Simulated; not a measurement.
# IAs4O6K, PBE: a self-consistent calculation at fixed positions

Program: an electronic-structure code (development build), plane waves with its own PAW datasets. The cell is a slab in vacuum. It was generated, and needn't be a real material.

## Input

Lengths are in Å, energies in eV and positions fractional. Keys for the starting density, mixing and convergence are left out.

```yaml
crystal:
  lattice:
    - [9.296994, 0.0, 0.0]
    - [0.001711, 5.361926, 0.0]
    - [0.0, 0.0, 20.32093326]
  atoms:
    - { symbol: I, position: [0.004751, 0.437178, 0.56555635] }
    - { symbol: As, position: [0.210617, 0.41627, 0.41828788] }
    - { symbol: As, position: [0.211603, 0.90494, 0.50174004] }
    - { symbol: As, position: [0.795862, 0.407934, 0.42001504] }
    - { symbol: As, position: [0.779783, 0.936102, 0.49505108] }
    - { symbol: O, position: [0.312143, 0.658036, 0.4533659] }
    - { symbol: O, position: [0.31771, 0.930668, 0.57514513] }
    - { symbol: O, position: [0.326112, 0.143366, 0.45576196] }
    - { symbol: O, position: [0.698292, 0.181216, 0.46481592] }
    - { symbol: O, position: [0.655671, 0.91146, 0.57088934] }
    - { symbol: O, position: [0.681829, 0.650599, 0.45899054] }
    - { symbol: K, position: [0.481954, 0.405743, 0.58171213] }
kpoints:
  mp_grid: { grid: [2, 4, 1], shift: [0.0, 0.0, 0.0] }
magnetization:
  spin_polarized: false
scf:
  occupations: { method: cold, width: 0.0119 }
  lower_state_search: "off"
hamiltonian:
  pseudopotentials: { kind: paw }
  xc: pbe
efield:
  axis: 3
  dipole_correction: true
  amplitude: -0.268
basis:
  ecutwfc: 420
```

## Result

- Free energy: -31873.7947 eV per cell, -2656.1496 eV per atom (its zero depends on the PAW datasets)
- Energy extrapolated to zero smearing: -31873.7947 eV per cell
- Valence electrons: 122
- k-points at the start of the run: 6
- Spin: not polarised

Electrons near each atom are the smooth valence density's integral over a sphere (radii in Å: I 1.40, As 1.40, O 0.95, K 1.40). The spheres may overlap, only waves up to 11 Å⁻¹ are summed, and the values aren't ionic charges.

| Atom | Electrons |
|---|---|
| I 1 | 14.98 |
| As 2 | 14.29 |
| As 3 | 14.67 |
| As 4 | 14.44 |
| As 5 | 15.12 |
| O 6 | 5.71 |
| O 7 | 5.55 |
| O 8 | 5.58 |
| O 9 | 5.91 |
| O 10 | 5.45 |
| O 11 | 5.62 |
| K 12 | 7.77 |

Long-wave Fourier components of the smooth valence density, as the integral over the cell of the density times exp(-iG·r), in electrons:

| h k l | d, Å | Re | Im |
|---|---|---|---|
| 0 0 1 | 20.321 | -112 | -4.32 |
| 0 0 2 | 10.161 | 86.5 | 7.92 |
| 1 0 0 | 9.297 | 6.23 | -1.65 |
| 1 0 1 | 8.454 | -4.90 | -0.11 |
| 1 0 -1 | 8.454 | -6.67 | 2.42 |
| 1 0 2 | 6.859 | 2.95 | 1.52 |
| 1 0 -2 | 6.859 | 6.27 | -1.23 |
| 0 0 3 | 6.774 | -51.8 | -10.4 |
| 1 0 3 | 5.475 | -0.85 | -1.50 |
| 1 0 -3 | 5.475 | -5.38 | -2.07 |
| 0 1 0 | 5.362 | -8.73 | -5.35 |
| 0 1 1 | 5.184 | 0.59 | 10.2 |
| 0 1 -1 | 5.184 | 9.60 | -3.59 |
| 0 0 4 | 5.080 | 17.4 | 11.5 |

This state isn't known to be the ground state.
